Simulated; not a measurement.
# O8Re2Bi2, a composed functional: a self-consistent calculation at fixed positions

Program: an electronic-structure code (development build), plane waves with its own PAW datasets. The cell is strained, with displaced atoms. It was generated, and needn't be a real material.

## Input

Lengths are in Å, energies in eV and positions fractional. Keys for the starting density, mixing and convergence are left out.

```yaml
crystal:
  lattice:
    - [3.860585, 0.048332, 0.213292]
    - [1.83641, -7.771158, -0.024543]
    - [-0.307464, -0.097358, -5.656551]
  atoms:
    - { symbol: O, position: [0.193947, 0.632512, 0.539155] }
    - { symbol: O, position: [0.820483, 0.39322, 0.025553] }
    - { symbol: O, position: [0.796195, 0.377437, 0.470589] }
    - { symbol: O, position: [0.139121, 0.617122, 0.978885] }
    - { symbol: Re, position: [0.116507, 0.825443, 0.75041] }
    - { symbol: Re, position: [0.919001, 0.181852, 0.2315] }
    - { symbol: Bi, position: [0.32482, 0.353794, 0.745714] }
    - { symbol: Bi, position: [0.693024, 0.629974, 0.24725] }
    - { symbol: O, position: [0.59956, 0.820477, 0.773142] }
    - { symbol: O, position: [0.389852, 0.173142, 0.243803] }
    - { symbol: O, position: [0.991795, 0.982479, 0.028088] }
    - { symbol: O, position: [0.989625, 0.009719, 0.496939] }
kpoints:
  mp_grid: { grid: [5, 3, 3], shift: [0.0, 0.5, 0.0] }
magnetization:
  spin_polarized: false
scf:
  occupations: { method: fermi_dirac }
  lower_state_search: "off"
hamiltonian:
  pseudopotentials: { kind: paw }
  xc: { exchange: r2scan, correlation: pbe }
basis:
  ecutwfc: 500
```

## Result

- Free energy: -51120.3989 eV per cell, -4260.0332 eV per atom (its zero depends on the PAW datasets)
- Energy extrapolated to zero smearing: -51120.3285 eV per cell
- Valence electrons: 108
- k-points at the start of the run: 23
- Spin: not polarised

Electrons near each atom are the smooth valence density's integral over a sphere (radii in Å: O 0.95, Re 1.40, Bi 1.40). The spheres may overlap, only waves up to 11 Å⁻¹ are summed, and the values aren't ionic charges.

| Atom | Electrons |
|---|---|
| O 1 | 5.73 |
| O 2 | 5.75 |
| O 3 | 5.70 |
| O 4 | 5.68 |
| Re 5 | 14.10 |
| Re 6 | 14.28 |
| Bi 7 | 12.42 |
| Bi 8 | 12.51 |
| O 9 | 5.79 |
| O 10 | 5.82 |
| O 11 | 5.69 |
| O 12 | 5.69 |

Long-wave Fourier components of the smooth valence density, as its integral over the cell times exp(-iG·r), in electrons:

| h k l | d, Å | Re | Im |
|---|---|---|---|
| 0 1 0 | 7.790 | -5.53 | -0.17 |
| 0 0 1 | 5.629 | 2.43 | -0.91 |
| 0 1 1 | 4.633 | -15.3 | 0.78 |
| 0 1 -1 | 4.495 | 15.4 | 0.73 |
| 0 2 0 | 3.895 | -10.2 | 0.34 |
| 1 0 0 | 3.750 | 18.7 | -0.23 |
| 1 1 0 | 3.712 | 15.5 | -1.80 |
| 1 0 -1 | 3.299 | -20.8 | 4.31 |
| 0 2 1 | 3.252 | -33.4 | -1.80 |
| 1 1 -1 | 3.248 | 19.3 | -0.78 |
| 0 2 -1 | 3.156 | 33.6 | 3.04 |
| 1 -1 0 | 3.122 | 6.54 | -2.96 |
| 1 2 0 | 3.057 | 7.88 | 1.61 |
| 1 1 1 | 2.969 | -23.3 | 0.32 |

This state isn't known to be the ground state.
